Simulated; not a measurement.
# F6FeNb, PBE: a self-consistent calculation at fixed positions

Program: an electronic-structure code (development build), plane waves with its own PAW datasets. The cell is strained, with displaced atoms. It was generated, and needn't be a real material.

## Input

Lengths are in Å, energies in eV and positions fractional. Keys for the starting density, mixing and convergence are left out.

```yaml
crystal:
  lattice:
    - [2.725964, 4.7771, 0.059429]
    - [-2.743064, 4.786973, 0.031866]
    - [0.029794, -3.14195, 4.692292]
  atoms:
    - { symbol: F, position: [0.350435, 0.171724, 0.261538] }
    - { symbol: F, position: [0.719195, 0.352512, 0.251569] }
    - { symbol: F, position: [0.169727, 0.728038, 0.242145] }
    - { symbol: F, position: [0.644835, 0.824778, 0.726474] }
    - { symbol: F, position: [0.264181, 0.639069, 0.754838] }
    - { symbol: F, position: [0.830339, 0.263793, 0.727558] }
    - { symbol: Fe, position: [0.978795, 0.999432, 0.972403] }
    - { symbol: Nb, position: [0.493728, 0.510113, 0.500856] }
kpoints:
  mp_grid: { grid: [4, 4, 4], shift: [0.5, 0.5, 0.5] }
magnetization:
  spin_polarized: false
scf:
  occupations: { method: cold, width: 0.1394 }
  lower_state_search: "off"
hamiltonian:
  pseudopotentials: { kind: paw }
  xc: pbe
basis:
  ecutwfc: 420
```

## Result

- Free energy: -13885.0450 eV per cell, -1735.6306 eV per atom (its zero depends on the PAW datasets)
- Energy extrapolated to zero smearing: -13885.0358 eV per cell
- Valence electrons: 71
- k-points at the start of the run: 32
- Spin: not polarised

Electrons near each atom are the smooth valence density's integral over a sphere (radii in Å: F 0.96, Fe 1.40, Nb 1.40). The spheres may overlap, only waves up to 11 Å⁻¹ are summed, and the values aren't ionic charges.

| Atom | Electrons |
|---|---|
| F 1 | 6.70 |
| F 2 | 6.74 |
| F 3 | 6.72 |
| F 4 | 6.74 |
| F 5 | 6.72 |
| F 6 | 6.73 |
| Fe 7 | 15.27 |
| Nb 8 | 12.00 |

Long-wave Fourier components of the smooth valence density, as its integral over the cell times exp(-iG·r), in electrons:

| h k l | d, Å | Re | Im |
|---|---|---|---|
| 0 0 1 | 4.722 | 2.21 | 2.23 |
| 1 0 0 | 4.520 | 0.93 | 1.18 |
| 0 1 0 | 4.509 | 0.93 | 0.41 |
| 1 1 -1 | 4.504 | 2.33 | 0.84 |
| 1 1 0 | 3.999 | 29.5 | 2.35 |
| 0 1 -1 | 3.946 | 28.5 | -1.61 |
| 1 0 -1 | 3.906 | 29.7 | -2.28 |
| 1 0 1 | 2.862 | 10.1 | 2.61 |
| 0 1 1 | 2.841 | 9.36 | 2.26 |
| 1 1 -2 | 2.820 | 10.6 | -2.69 |
| 1 2 -1 | 2.758 | 3.64 | -0.07 |
| 2 1 -1 | 2.749 | 3.49 | -0.59 |
| 1 -1 0 | 2.734 | 4.46 | 2.10 |
| 1 1 1 | 2.458 | 7.37 | 3.78 |

This state isn't known to be the ground state.
